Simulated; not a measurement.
# Pd3YbSi, a composed functional: a self-consistent calculation at fixed positions

Program: an electronic-structure code (development build), plane waves with its own PAW datasets. The cell is a known structure type with other elements put in, then strained and with its atoms displaced. It was generated, and needn't be a real material.

## Input

Lengths are in Å, energies in eV and positions fractional. Keys for the starting density, mixing and convergence are left out.

```yaml
crystal:
  lattice:
    - [4.136994, 0.050673, -0.037202]
    - [0.050673, 4.071878, -0.002855]
    - [-0.037202, -0.002855, 4.269997]
  atoms:
    - { symbol: Pd, position: [0.956148, 0.472407, 0.515454] }
    - { symbol: Pd, position: [0.49501, 0.00238, 0.460303] }
    - { symbol: Pd, position: [0.528464, 0.507659, 0.990571] }
    - { symbol: Yb, position: [0.00092, 0.996234, 0.053424] }
    - { symbol: Si, position: [0.502475, 0.532467, 0.530791] }
kpoints:
  mp_grid: { grid: [4, 5, 4], shift: [0.5, 0.5, 0.5] }
magnetization:
  spin_polarized: false
scf:
  occupations: { method: fermi_dirac }
  lower_state_search: "off"
hamiltonian:
  pseudopotentials: { kind: paw }
  xc: { exchange: { b88: 0.77, rpw86: 0.23 }, correlation: pbesol }
basis:
  ecutwfc: 420
```

## Result

- Free energy: -35507.4392 eV per cell, -7101.4878 eV per atom (its zero depends on the PAW datasets)
- Energy extrapolated to zero smearing: -35507.3527 eV per cell
- Valence electrons: 82
- k-points at the start of the run: 40
- Spin: not polarised

Electrons near each atom are the smooth valence density's integral over a sphere (radii in Å: Pd 1.40, Yb 1.40, Si 1.40). The spheres may overlap, only waves up to 11 Å⁻¹ are summed, and the values aren't ionic charges.

| Atom | Electrons |
|---|---|
| Pd 1 | 18.07 |
| Pd 2 | 18.10 |
| Pd 3 | 17.98 |
| Yb 4 | 22.29 |
| Si 5 | 7.26 |

Long-wave Fourier components of the smooth valence density, as its integral over the cell times exp(-iG·r), in electrons:

| h k l | d, Å | Re | Im |
|---|---|---|---|
| 0 0 1 | 4.269 | 2.33 | -7.28 |
| 1 0 0 | 4.136 | 2.63 | 5.90 |
| 0 1 0 | 4.071 | 3.22 | -1.06 |
| 1 0 -1 | 2.997 | 5.87 | 1.53 |
| 0 1 -1 | 2.948 | 4.85 | 13.1 |
| 0 1 1 | 2.945 | 5.26 | -7.44 |
| 1 0 1 | 2.945 | 4.69 | -3.24 |
| 1 1 0 | 2.938 | 6.66 | -7.79 |
| 1 -1 0 | 2.866 | 5.69 | -3.43 |
| 1 1 -1 | 2.435 | 39.5 | 5.05 |
| 1 1 1 | 2.405 | 40.2 | 0.07 |
| 1 -1 -1 | 2.392 | 40.5 | 2.24 |
| 1 -1 1 | 2.367 | 39.9 | -2.80 |
| 0 0 2 | 2.135 | 33.3 | -4.69 |

This state isn't known to be the ground state.
